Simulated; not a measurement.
# Gd2V2O8, r2SCAN: a self-consistent calculation at fixed positions

Program: an electronic-structure code (development build), plane waves with its own PAW datasets. The cell is strained, with displaced atoms. It was generated, and needn't be a real material.

## Input

Lengths are in Å, energies in eV and positions fractional. Keys for the starting density, mixing and convergence are left out.

```yaml
crystal:
  lattice:
    - [-3.70602659, 3.68576617, 3.3061766]
    - [3.72688909, -3.71374176, 3.36152325]
    - [3.67511664, 3.6828318, -3.33788044]
  atoms:
    - { symbol: Gd, position: [0.99884575, 0.99971762, 0.99925129] }
    - { symbol: Gd, position: [0.74786512, 0.2502917, 0.49915158] }
    - { symbol: V, position: [0.50256718, 0.50303587, 0.00302914] }
    - { symbol: V, position: [0.24561141, 0.74469178, 0.49427065] }
    - { symbol: O, position: [0.50621003, 0.35302152, 0.15369582] }
    - { symbol: O, position: [0.09958685, 0.4437738, 0.34444349] }
    - { symbol: O, position: [0.19949378, 0.3536275, 0.84808204] }
    - { symbol: O, position: [0.10025914, 0.75399112, 0.65079349] }
    - { symbol: O, position: [0.24283219, 0.89723669, 0.34809168] }
    - { symbol: O, position: [0.64981438, 0.49467579, 0.84598424] }
    - { symbol: O, position: [0.55636959, 0.8994721, 0.65391619] }
    - { symbol: O, position: [0.64427379, 0.80024076, 0.15373535] }
kpoints:
  mp_grid: { grid: [4, 4, 4], shift: [0.5, 0.0, 0.0] }
magnetization:
  spin_polarized: false
scf:
  occupations: { method: fermi_dirac }
  lower_state_search: standard
hamiltonian:
  pseudopotentials: { kind: paw }
  xc: r2scan
basis:
  ecutwfc: 500
```

## Result

- Free energy: -29063.1740 eV per cell, -2421.9312 eV per atom (its zero depends on the PAW datasets)
- Energy extrapolated to zero smearing: -29062.9785 eV per cell
- Valence electrons: 110
- k-points at the start of the run: 32
- Spin: not polarised

Electrons near each atom are the smooth valence density's integral over a sphere (radii in Å: Gd 1.40, V 1.40, O 0.95). The spheres may overlap, only waves up to 11 Å⁻¹ are summed, and the values aren't ionic charges.

| Atom | Electrons |
|---|---|
| Gd 1 | 15.46 |
| Gd 2 | 15.46 |
| V 3 | 18.72 |
| V 4 | 18.54 |
| O 5 | 6.01 |
| O 6 | 6.00 |
| O 7 | 6.01 |
| O 8 | 6.00 |
| O 9 | 6.03 |
| O 10 | 5.98 |
| O 11 | 5.94 |
| O 12 | 6.03 |

Long-wave Fourier components of the smooth valence density, as its integral over the cell times exp(-iG·r), in electrons:

| h k l | d, Å | Re | Im |
|---|---|---|---|
| 1 -1 0 | 5.244 | 0.07 | 0.08 |
| 0 0 1 | 5.200 | -0.02 | -0.66 |
| 0 1 0 | 4.969 | -3.61 | 3.25 |
| 0 1 -1 | 4.965 | -3.14 | -3.24 |
| 1 0 -1 | 4.939 | -2.85 | 2.98 |
| 1 0 0 | 4.923 | -2.94 | -2.60 |
| 1 -1 -1 | 3.701 | 55.7 | 0.07 |
| 1 -1 1 | 3.684 | 55.7 | 0.67 |
| 1 1 -1 | 3.334 | 0.38 | -0.34 |
| 1 -2 0 | 2.982 | -5.25 | 5.46 |
| 1 -2 1 | 2.977 | -5.79 | -5.36 |
| 2 -1 -1 | 2.960 | -5.58 | -5.54 |
| 0 1 1 | 2.957 | -5.32 | -5.20 |
| 0 1 -2 | 2.954 | -5.40 | 5.46 |

This state isn't known to be the ground state.
